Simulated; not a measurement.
# SnB2O6MgCo, PBE: a self-consistent calculation at fixed positions

Program: an electronic-structure code (development build), plane waves with its own PAW datasets. The cell is a crystal's, with a point defect. It was generated, and needn't be a real material.

## Input

Lengths are in Å, energies in eV and positions fractional. Keys for the starting density, mixing and convergence are left out.

```yaml
crystal:
  lattice:
    - [2.448809, 4.371081, -0.008875]
    - [-2.522991, 4.413909, -0.006555]
    - [-2.500717, 1.476157, 5.283032]
  atoms:
    - { symbol: Sn, position: [0.514511, 0.000859, 0.49578] }
    - { symbol: B, position: [0.275842, 0.45595, 0.814943] }
    - { symbol: B, position: [0.731261, 0.547982, 0.185455] }
    - { symbol: O, position: [0.522694, 0.243628, 0.735353] }
    - { symbol: O, position: [0.236728, 0.788322, 0.734167] }
    - { symbol: O, position: [0.984509, 0.488455, 0.740775] }
    - { symbol: O, position: [0.479913, 0.747648, 0.2678] }
    - { symbol: O, position: [0.779899, 0.219775, 0.259574] }
    - { symbol: O, position: [0.020678, 0.501697, 0.268111] }
    - { symbol: Mg, position: [0.005621, 0.998716, 0.001955] }
    - { symbol: Co, position: [0.096106, 0.791513, 0.461612] }
kpoints:
  mp_grid: { grid: [4, 5, 4], shift: [0.5, 0.5, 0.5] }
magnetization:
  spin_polarized: false
scf:
  occupations: { method: fermi_dirac }
  lower_state_search: "off"
hamiltonian:
  pseudopotentials: { kind: paw }
  xc: pbe
basis:
  ecutwfc: 420
```

## Result

- Free energy: -16789.9679 eV per cell, -1526.3607 eV per atom (its zero depends on the PAW datasets)
- Energy extrapolated to zero smearing: -16789.8776 eV per cell
- Valence electrons: 83
- k-points at the start of the run: 40
- Spin: not polarised

Electrons near each atom are the smooth valence density's integral over a sphere (radii in Å: Sn 1.40, B 1.15, O 0.95, Mg 1.40, Co 1.39). The spheres may overlap, only waves up to 11 Å⁻¹ are summed, and the values aren't ionic charges.

| Atom | Electrons |
|---|---|
| Sn 1 | 12.23 |
| B 2 | 4.93 |
| B 3 | 4.96 |
| O 4 | 5.81 |
| O 5 | 5.87 |
| O 6 | 5.83 |
| O 7 | 5.83 |
| O 8 | 5.95 |
| O 9 | 5.80 |
| Mg 10 | 9.03 |
| Co 11 | 18.07 |

Long-wave Fourier components of the smooth valence density, as its integral over the cell times exp(-iG·r), in electrons:

| h k l | d, Å | Re | Im |
|---|---|---|---|
| 0 0 1 | 5.284 | -18.8 | -4.00 |
| 1 1 0 | 4.236 | 9.55 | 9.15 |
| 0 1 1 | 4.202 | -1.42 | -14.4 |
| 1 0 0 | 4.143 | 10.6 | -7.59 |
| 1 1 1 | 3.836 | -1.67 | -12.3 |
| 0 1 0 | 3.821 | 10.0 | 13.1 |
| 1 0 -1 | 3.780 | -2.44 | 9.76 |
| 1 1 -1 | 2.948 | 12.4 | -6.38 |
| 0 1 2 | 2.931 | 20.4 | 12.2 |
| 1 0 1 | 2.909 | 11.7 | 3.29 |
| 0 0 2 | 2.642 | -1.32 | 5.98 |
| 1 1 2 | 2.566 | 3.05 | 10.7 |
| 0 1 -1 | 2.565 | -7.14 | -10.3 |
| 1 0 -2 | 2.554 | 3.76 | -9.36 |

This state isn't known to be the ground state.
